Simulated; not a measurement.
# Ho2Au2Ge2, r2SCAN: a self-consistent calculation at fixed positions

Program: an electronic-structure code (development build), plane waves with its own PAW datasets. The cell is strained, with displaced atoms. It was generated, and needn't be a real material.

## Input

Lengths are in Å, energies in eV and positions fractional. Keys for the starting density, mixing and convergence are left out.

```yaml
crystal:
  lattice:
    - [4.297878, 0.0038, -0.000285]
    - [-2.145648, 3.710205, 0.001765]
    - [-0.000468, 0.00308, 7.05198]
  atoms:
    - { symbol: Ho, position: [0.020571, 0.063636, 0.949922], spin: 4.0 }
    - { symbol: Ho, position: [0.005112, 0.975393, 0.47648], spin: -4.0 }
    - { symbol: Au, position: [0.32696, 0.640644, 0.246061] }
    - { symbol: Au, position: [0.685515, 0.305078, 0.752694] }
    - { symbol: Ge, position: [0.323035, 0.681794, 0.668865] }
    - { symbol: Ge, position: [0.663942, 0.331378, 0.145437] }
kpoints:
  mp_grid: { grid: [5, 5, 3], shift: [0.0, 0.5, 0.5] }
magnetization:
  spin_polarized: true
scf:
  occupations: { method: fermi_dirac }
hamiltonian:
  pseudopotentials: { kind: paw }
  xc: r2scan
basis:
  ecutwfc: 500
```

## Result

- Free energy: -57600.7622 eV per cell, -9600.1270 eV per atom (its zero depends on the PAW datasets)
- Energy extrapolated to zero smearing: -57600.7119 eV per cell
- Valence electrons: 108
- k-points at the start of the run: 38
- Spin: collinear
- Total spin moment of the cell: about 0.1 μB

Electrons near each atom are the smooth valence density's integral over a sphere (radii in Å: Ho 1.40, Au 1.40, Ge 1.40). The spheres may overlap, only waves up to 11 Å⁻¹ are summed, and the values aren't ionic charges. The spin moments are the program's own, from other spheres that don't overlap.

| Atom | Electrons | Spin moment, μB |
|---|---|---|
| Ho 1 | 19.07 | 3.84 |
| Ho 2 | 18.92 | -3.79 |
| Au 3 | 18.13 | 0.00 |
| Au 4 | 18.28 | 0.00 |
| Ge 5 | 13.45 | 0.00 |
| Ge 6 | 13.31 | 0.00 |

Long-wave Fourier components of the smooth valence density, as its integral over the cell times exp(-iG·r), in electrons:

| h k l | d, Å | Re | Im |
|---|---|---|---|
| 0 0 1 | 7.052 | 1.59 | 4.10 |
| 1 0 0 | 3.722 | 8.28 | -2.47 |
| 1 -1 0 | 3.717 | 2.13 | 3.59 |
| 0 1 0 | 3.712 | 6.02 | -5.51 |
| 0 0 2 | 3.526 | -8.43 | -6.38 |
| 1 0 1 | 3.292 | -9.29 | 11.9 |
| 1 0 -1 | 3.292 | 5.52 | 5.09 |
| 1 -1 -1 | 3.289 | -5.78 | 0.83 |
| 1 -1 1 | 3.287 | 3.74 | -6.64 |
| 0 1 1 | 3.286 | 5.88 | -11.5 |
| 0 1 -1 | 3.284 | -11.2 | -23.5 |
| 1 0 2 | 2.560 | 33.4 | 18.5 |
| 1 0 -2 | 2.559 | 31.8 | -18.0 |
| 1 -1 -2 | 2.559 | 37.7 | -22.6 |

This state isn't known to be the ground state. An open f shell has many self-consistent states, and a run often ends in a higher one.
